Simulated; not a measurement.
# LaSe, r2SCAN: a self-consistent calculation at fixed positions

Program: an electronic-structure code (development build), plane waves with its own PAW datasets. The cell is a known structure type with other elements put in, at an estimated volume. It was generated, and needn't be a real material.

## Input

Lengths are in Å, energies in eV and positions fractional. Keys for the starting density, mixing and convergence are left out.

```yaml
crystal:
  lattice:
    - [0.0, 3.024748, 3.024748]
    - [3.024748, 0.0, 3.024748]
    - [3.024748, 3.024748, 0.0]
  atoms:
    - { symbol: La, position: [0.0, 0.0, 0.0] }
    - { symbol: Se, position: [0.5, 0.5, 0.5] }
kpoints:
  mp_grid: { grid: [5, 5, 5], shift: [0.0, 0.0, 0.0] }
magnetization:
  spin_polarized: false
scf:
  occupations: { method: fermi_dirac, width: 0.034 }
  lower_state_search: "off"
hamiltonian:
  pseudopotentials: { kind: paw }
  xc: r2scan
basis:
  ecutwfc: 500
```

## Result

- Free energy: -11747.3160 eV per cell, -5873.6580 eV per atom (its zero depends on the PAW datasets)
- Energy extrapolated to zero smearing: -11747.3114 eV per cell
- Valence electrons: 27
- k-points at the start of the run: 10
- Spin: not polarised

Electrons near each atom are the smooth valence density's integral over a sphere (radii in Å: La 1.40, Se 1.40). The spheres may overlap, only waves up to 11 Å⁻¹ are summed, and the values aren't ionic charges.

| Atom | Electrons |
|---|---|
| La 1 | 8.22 |
| Se 2 | 15.24 |

Long-wave Fourier components of the smooth valence density, as its integral over the cell times exp(-iG·r), in electrons:

| h k l | d, Å | Re | Im |
|---|---|---|---|
| 0 0 1 | 3.493 | -6.96 | 0.00 |
| 0 1 0 | 3.493 | -6.96 | 0.00 |
| 1 0 0 | 3.493 | -6.96 | 0.00 |
| 1 1 1 | 3.493 | -6.96 | 0.00 |
| 0 1 1 | 3.025 | 15.0 | 0.00 |
| 1 0 1 | 3.025 | 15.0 | 0.00 |
| 1 1 0 | 3.025 | 15.0 | 0.00 |
| 0 1 -1 | 2.139 | 10.1 | 0.00 |
| 1 0 -1 | 2.139 | 10.1 | 0.00 |
| 1 1 2 | 2.139 | 10.1 | 0.00 |
| 1 2 1 | 2.139 | 10.1 | 0.00 |
| 1 -1 0 | 2.139 | 10.1 | 0.00 |
| 2 1 1 | 2.139 | 10.1 | 0.00 |
| 0 1 2 | 1.824 | -6.07 | 0.00 |

This state isn't known to be the ground state.
